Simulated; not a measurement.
# CsYCo2O5, PBE: a self-consistent calculation at fixed positions

Program: an electronic-structure code (development build), plane waves with its own PAW datasets. The cell is a known structure type with other elements put in, then strained and with its atoms displaced. It was generated, and needn't be a real material.

## Input

Lengths are in Å, energies in eV and positions fractional. Keys for the starting density, mixing and convergence are left out.

```yaml
crystal:
  lattice:
    - [3.978737, -0.006716, 0.027945]
    - [-0.006716, 4.043538, 0.004652]
    - [0.053865, 0.008967, 7.62776]
  atoms:
    - { symbol: Cs, position: [0.016028, 0.989211, 0.009537] }
    - { symbol: "Y", position: [0.004363, 0.999368, 0.491586] }
    - { symbol: Co, position: [0.48926, 0.501664, 0.256931], spin: 3.0 }
    - { symbol: Co, position: [0.508059, 0.493656, 0.752355], spin: -3.0 }
    - { symbol: O, position: [0.499217, 0.494686, 0.003474] }
    - { symbol: O, position: [0.007372, 0.491734, 0.320446] }
    - { symbol: O, position: [0.515426, 0.998246, 0.313549] }
    - { symbol: O, position: [0.972956, 0.500285, 0.68717] }
    - { symbol: O, position: [0.509402, 0.99484, 0.690877] }
kpoints:
  mp_grid: { grid: [5, 5, 3], shift: [0.0, 0.5, 0.5] }
magnetization:
  spin_polarized: true
scf:
  occupations: { method: gaussian, width: 0.2408 }
hamiltonian:
  pseudopotentials: { kind: paw }
  xc: pbe
basis:
  ecutwfc: 420
```

## Result

- Free energy: -22610.6223 eV per cell, -2512.2914 eV per atom (its zero depends on the PAW datasets)
- Energy extrapolated to zero smearing: -22610.4711 eV per cell
- Valence electrons: 84
- k-points at the start of the run: 38
- Spin: collinear
- Total spin moment of the cell: about -0.1 μB

Electrons near each atom are the smooth valence density's integral over a sphere (radii in Å: Cs 1.40, Y 1.40, Co 1.39, O 0.95). The spheres may overlap, only waves up to 11 Å⁻¹ are summed, and the values aren't ionic charges. The spin moments are the program's own, from other spheres that don't overlap.

| Atom | Electrons | Spin moment, μB |
|---|---|---|
| Cs 1 | 6.77 | 0.00 |
| Y 2 | 8.77 | 0.00 |
| Co 3 | 16.66 | 2.11 |
| Co 4 | 16.69 | -2.12 |
| O 5 | 5.58 | -0.01 |
| O 6 | 5.64 | 0.13 |
| O 7 | 5.63 | 0.12 |
| O 8 | 5.60 | -0.15 |
| O 9 | 5.59 | -0.14 |

Long-wave Fourier components of the smooth valence density, as its integral over the cell times exp(-iG·r), in electrons:

| h k l | d, Å | Re | Im |
|---|---|---|---|
| 0 0 1 | 7.627 | -5.68 | -0.88 |
| 0 1 0 | 4.043 | -21.3 | -0.26 |
| 1 0 0 | 3.978 | -21.3 | 0.53 |
| 0 0 2 | 3.814 | -25.4 | 2.07 |
| 0 1 1 | 3.576 | -6.09 | -0.40 |
| 0 1 -1 | 3.569 | -6.78 | 0.59 |
| 1 0 1 | 3.548 | -9.45 | -1.23 |
| 1 0 -1 | 3.507 | -4.57 | -0.23 |
| 1 -1 0 | 2.841 | 18.6 | -0.32 |
| 1 1 0 | 2.831 | 18.6 | 0.26 |
| 0 1 2 | 2.778 | 26.7 | -0.70 |
| 1 0 2 | 2.773 | 27.7 | -1.88 |
| 0 1 -2 | 2.771 | 26.1 | 1.49 |
| 1 0 -2 | 2.734 | 26.3 | -0.19 |

This state isn't known to be the ground state.
